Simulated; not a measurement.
# Co2C2O6, PBE: a self-consistent calculation at fixed positions

Program: an electronic-structure code (development build), plane waves with its own PAW datasets. The cell is a slab in vacuum. It was generated, and needn't be a real material.

## Input

Lengths are in Å, energies in eV and positions fractional. Keys for the starting density, mixing and convergence are left out.

```yaml
crystal:
  lattice:
    - [4.485942, 0.0, 0.0]
    - [-1.699572, 8.68938, 0.0]
    - [0.0, 0.0, 11.687223]
  atoms:
    - { symbol: Co, position: [0.882068, 0.148209, 0.074285] }
    - { symbol: Co, position: [0.208099, 0.848031, 0.175945] }
    - { symbol: C, position: [0.051278, 0.498771, 0.125233] }
    - { symbol: C, position: [0.710512, 0.792946, 0.021628] }
    - { symbol: O, position: [0.865323, 0.387875, 0.069555] }
    - { symbol: O, position: [0.324739, 0.497861, 0.125776] }
    - { symbol: O, position: [0.956467, 0.607766, 0.180134] }
    - { symbol: O, position: [0.905384, 0.90663, 0.079195] }
    - { symbol: O, position: [0.43825, 0.794336, 0.019193] }
    - { symbol: O, position: [0.473443, 0.090032, 0.172019] }
kpoints:
  mp_grid: { grid: [4, 2, 1], shift: [0.0, 0.5, 0.0] }
magnetization:
  spin_polarized: false
scf:
  occupations: { method: fermi_dirac }
  lower_state_search: "off"
hamiltonian:
  pseudopotentials: { kind: paw }
  xc: pbe
basis:
  ecutwfc: 420
```

## Result

- Free energy: -14144.3779 eV per cell, -1414.4378 eV per atom (its zero depends on the PAW datasets)
- Energy extrapolated to zero smearing: -14144.1126 eV per cell
- Valence electrons: 78
- k-points at the start of the run: 4
- Spin: not polarised

Electrons near each atom are the smooth valence density's integral over a sphere (radii in Å: Co 1.39, C 1.06, O 0.95). The spheres may overlap, only waves up to 11 Å⁻¹ are summed, and the values aren't ionic charges.

| Atom | Electrons |
|---|---|
| Co 1 | 15.89 |
| Co 2 | 16.17 |
| C 3 | 5.99 |
| C 4 | 4.91 |
| O 5 | 5.77 |
| O 6 | 5.89 |
| O 7 | 5.83 |
| O 8 | 5.79 |
| O 9 | 5.88 |
| O 10 | 5.32 |

Long-wave Fourier components of the smooth valence density, as the integral over the cell of the density times exp(-iG·r), in electrons:

| h k l | d, Å | Re | Im |
|---|---|---|---|
| 0 0 1 | 11.687 | 54.4 | -46.2 |
| 0 1 0 | 8.689 | 12.7 | 9.06 |
| 0 1 1 | 6.973 | 16.1 | -4.10 |
| 0 1 -1 | 6.973 | 1.88 | 9.50 |
| 0 0 2 | 5.844 | 8.33 | -53.6 |
| 0 1 2 | 4.849 | 4.34 | -14.8 |
| 0 1 -2 | 4.849 | 0.28 | -0.09 |
| 1 0 0 | 4.402 | 16.5 | -1.49 |
| 0 2 0 | 4.345 | -1.32 | 4.16 |
| 1 -1 0 | 4.272 | -18.3 | 5.45 |
| 1 0 1 | 4.120 | 4.08 | -5.34 |
| 1 0 -1 | 4.120 | 20.2 | 16.2 |
| 0 2 1 | 4.072 | -0.80 | -0.44 |
| 0 2 -1 | 4.072 | -4.77 | 5.63 |

This state isn't known to be the ground state. Spin polarisation was switched off, and a magnetic state may lie much lower.
